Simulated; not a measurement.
# Cd2Au2, a composed functional: a self-consistent calculation at fixed positions

Program: an electronic-structure code (development build), plane waves with its own PAW datasets. The cell is strained, with displaced atoms. It was generated, and needn't be a real material.

## Input

Lengths are in Å, energies in eV and positions fractional. Keys for the starting density, mixing and convergence are left out.

```yaml
crystal:
  lattice:
    - [4.941233, -0.043342, 0.046804]
    - [-0.028691, 3.191856, 0.004035]
    - [0.047785, 0.006223, 5.008279]
  atoms:
    - { symbol: Cd, position: [0.24359, 0.997587, 0.329971] }
    - { symbol: Cd, position: [0.746211, 0.988917, 0.682998] }
    - { symbol: Au, position: [0.246479, 0.48421, 0.820187] }
    - { symbol: Au, position: [0.750384, 0.508908, 0.186329] }
kpoints:
  mp_grid: { grid: [2, 4, 2], shift: [0, 0, 0] }
magnetization:
  spin_polarized: false
scf:
  occupations: { method: gaussian, width: 0.065 }
hamiltonian:
  pseudopotentials: { kind: paw }
  xc: { exchange: pbesol, correlation: pbesol, exx: { coeff: 0.285 } }
basis:
  ecutwfc: 420
```

## Result

The hybrid ran on the mesh above. Its free energy and density were then corrected to a 4×6×4 mesh, by adding the change that a PBEsol run showed between the two meshes.

- Free energy: -42525.4208 eV per cell, -10631.3552 eV per atom (its zero depends on the PAW datasets)
- Valence electrons: 78
- k-points at the start of the run: 12
- Spin: not polarised

Electrons near each atom are the smooth valence density's integral over a sphere (radii in Å: Cd 1.40, Au 1.40). The spheres may overlap, only waves up to 11 Å⁻¹ are summed, and the values aren't ionic charges.

| Atom | Electrons |
|---|---|
| Cd 1 | 18.70 |
| Cd 2 | 18.70 |
| Au 3 | 17.79 |
| Au 4 | 17.79 |

Long-wave Fourier components of the smooth valence density, as its integral over the cell times exp(-iG·r), in electrons:

| h k l | d, Å | Re | Im |
|---|---|---|---|
| 0 0 1 | 5.008 | -2.25 | 0.35 |
| 1 0 0 | 4.940 | 0.67 | 0.01 |
| 1 0 1 | 3.551 | -2.16 | -0.03 |
| 1 0 -1 | 3.484 | 2.19 | 1.19 |
| 0 1 0 | 3.192 | 3.33 | 0.66 |
| 1 -1 0 | 2.703 | 2.28 | -0.03 |
| 0 1 1 | 2.695 | -18.7 | -0.03 |
| 0 1 -1 | 2.688 | -20.4 | -1.29 |
| 1 1 0 | 2.659 | -2.34 | -0.09 |
| 0 0 2 | 2.504 | -27.0 | 1.67 |
| 2 0 0 | 2.470 | -42.1 | -1.85 |
| 1 -1 1 | 2.386 | -36.5 | 1.56 |
| 1 -1 -1 | 2.370 | 36.6 | 0.74 |
| 1 1 1 | 2.361 | -36.7 | -0.85 |

This state isn't known to be the ground state.
